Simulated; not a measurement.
# Ga2Sn2O6, PBE with spin-orbit coupling: a self-consistent calculation at fixed positions

Program: an electronic-structure code (development build), plane waves with its own PAW datasets. The cell is a known structure type with other elements put in, at an estimated volume. It was generated, and needn't be a real material.

## Input

Lengths are in Å, energies in eV and positions fractional. Keys for the starting density, mixing and convergence are left out.

```yaml
crystal:
  lattice:
    - [2.611223, 4.522771, 0.0]
    - [-2.611223, 4.522771, 0.0]
    - [-2.611223, 1.507587, 4.845373]
  atoms:
    - { symbol: Ga, position: [0.359, 0.282, 0.077] }
    - { symbol: Ga, position: [0.641, 0.718, 0.923] }
    - { symbol: Sn, position: [0.15363, 0.69274, 0.46089] }
    - { symbol: Sn, position: [0.84637, 0.30726, 0.53911] }
    - { symbol: O, position: [0.5606, 0.2231, 0.7308] }
    - { symbol: O, position: [0.2163, 0.8298, 0.7308] }
    - { symbol: O, position: [0.9539, 0.4855, 0.7308] }
    - { symbol: O, position: [0.4394, 0.7769, 0.2692] }
    - { symbol: O, position: [0.7837, 0.1702, 0.2692] }
    - { symbol: O, position: [0.0461, 0.5145, 0.2692] }
kpoints:
  mp_grid: { grid: [4, 5, 4], shift: [0.5, 0.0, 0.5] }
magnetization:
  noncollinear: true
  spin_orbit: true
scf:
  occupations: { method: gaussian, width: 0.0149 }
hamiltonian:
  pseudopotentials: { kind: paw_fr }
  xc: pbe
basis:
  ecutwfc: 420
```

## Result

- Free energy: -23019.7902 eV per cell, -2301.9790 eV per atom (its zero depends on the PAW datasets)
- Energy extrapolated to zero smearing: -23019.7901 eV per cell
- Valence electrons: 90
- k-points at the start of the run: 40
- Spin: spinor wavefunctions, with every site's spin moment under 0.01 μB

Electrons near each atom are the smooth valence density's integral over a sphere (radii in Å: Ga 1.40, Sn 1.40, O 0.95). The spheres may overlap, only waves up to 11 Å⁻¹ are summed, and the values aren't ionic charges.

| Atom | Electrons |
|---|---|
| Ga 1 | 11.97 |
| Ga 2 | 11.97 |
| Sn 3 | 13.24 |
| Sn 4 | 13.24 |
| O 5 | 5.78 |
| O 6 | 5.78 |
| O 7 | 5.78 |
| O 8 | 5.78 |
| O 9 | 5.78 |
| O 10 | 5.78 |

Long-wave Fourier components of the smooth valence density, as its integral over the cell times exp(-iG·r), in electrons:

| h k l | d, Å | Re | Im |
|---|---|---|---|
| 0 0 1 | 4.845 | -5.57 | 0.00 |
| 0 1 1 | 4.319 | 0.87 | 0.00 |
| 1 0 0 | 4.319 | 0.87 | 0.00 |
| 1 1 0 | 4.319 | 0.87 | 0.00 |
| 0 1 0 | 3.840 | -14.3 | 0.00 |
| 1 0 -1 | 3.840 | -14.3 | 0.00 |
| 1 1 1 | 3.840 | -14.3 | 0.00 |
| 0 1 2 | 2.833 | -25.1 | 0.00 |
| 1 0 1 | 2.833 | -25.1 | 0.00 |
| 1 1 -1 | 2.833 | -25.1 | 0.00 |
| 1 2 1 | 2.611 | 19.4 | 0.00 |
| 1 -1 -1 | 2.611 | 19.4 | 0.00 |
| 2 1 0 | 2.611 | 19.4 | 0.00 |
| 0 1 -1 | 2.446 | 4.80 | 0.00 |

This state isn't known to be the ground state.
